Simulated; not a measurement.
# Pb2Sb2O4Cl2, a composed functional: a self-consistent calculation at fixed positions

Program: an electronic-structure code (development build), plane waves with its own PAW datasets. The cell is disordered. It was generated, and needn't be a real material.

## Input

Lengths are in Å, energies in eV and positions fractional. Keys for the starting density, mixing and convergence are left out.

```yaml
crystal:
  lattice:
    - [6.382103, -0.062597, -0.144859]
    - [-0.972849, 5.283107, -1.398676]
    - [-1.191039, -0.374579, 6.039706]
  atoms:
    - { symbol: Pb, position: [0.307779, 0.538604, 0.6788] }
    - { symbol: Pb, position: [0.026137, 0.071193, 0.204982] }
    - { symbol: Sb, position: [0.700446, 0.51816, 0.06477] }
    - { symbol: Sb, position: [0.907993, 0.177186, 0.728139] }
    - { symbol: O, position: [0.139281, 0.690096, 0.329786] }
    - { symbol: O, position: [0.401803, 0.046831, 0.762574] }
    - { symbol: O, position: [0.290693, 0.444559, 0.124861] }
    - { symbol: O, position: [0.942213, 0.704713, 0.567264] }
    - { symbol: Cl, position: [0.528511, 0.811544, 0.415329] }
    - { symbol: Cl, position: [0.59758, 0.325626, 0.417412] }
kpoints:
  mp_grid: { grid: [3, 4, 3], shift: [0.5, 0.5, 0.5] }
magnetization:
  spin_polarized: false
scf:
  occupations: { method: fermi_dirac }
  lower_state_search: "off"
hamiltonian:
  pseudopotentials: { kind: paw }
  xc: { exchange: b88, correlation: pbe }
basis:
  ecutwfc: 420
```

## Result

- Free energy: -41337.9720 eV per cell, -4133.7972 eV per atom (its zero depends on the PAW datasets)
- Energy extrapolated to zero smearing: -41337.8666 eV per cell
- Valence electrons: 96
- k-points at the start of the run: 18
- Spin: not polarised

Electrons near each atom are the smooth valence density's integral over a sphere (radii in Å: Pb 1.40, Sb 1.40, O 0.95, Cl 1.28). The spheres may overlap, only waves up to 11 Å⁻¹ are summed, and the values aren't ionic charges.

| Atom | Electrons |
|---|---|
| Pb 1 | 11.84 |
| Pb 2 | 11.83 |
| Sb 3 | 12.77 |
| Sb 4 | 12.82 |
| O 5 | 5.31 |
| O 6 | 5.32 |
| O 7 | 5.35 |
| O 8 | 5.32 |
| Cl 9 | 6.14 |
| Cl 10 | 6.17 |

Long-wave Fourier components of the smooth valence density, as its integral over the cell times exp(-iG·r), in electrons:

| h k l | d, Å | Re | Im |
|---|---|---|---|
| 1 0 0 | 6.034 | 6.19 | -0.27 |
| 0 0 1 | 5.704 | -5.38 | 0.16 |
| 0 1 0 | 5.171 | -11.2 | -4.55 |
| 1 0 -1 | 4.876 | -1.79 | 7.69 |
| 0 1 -1 | 4.646 | -11.6 | -9.91 |
| 1 -1 0 | 4.531 | 7.67 | 6.97 |
| 1 -1 1 | 3.682 | -0.95 | -15.1 |
| 1 1 -1 | 3.681 | 3.91 | -11.0 |
| 1 0 1 | 3.667 | 1.30 | 3.38 |
| 1 1 0 | 3.513 | 17.9 | -2.85 |
| 1 -1 -1 | 3.428 | 21.3 | 4.88 |
| 0 1 1 | 3.334 | 1.82 | -4.92 |
| 2 0 -1 | 3.038 | 15.1 | -1.74 |
| 2 0 0 | 3.017 | 2.59 | 5.92 |

This state isn't known to be the ground state.
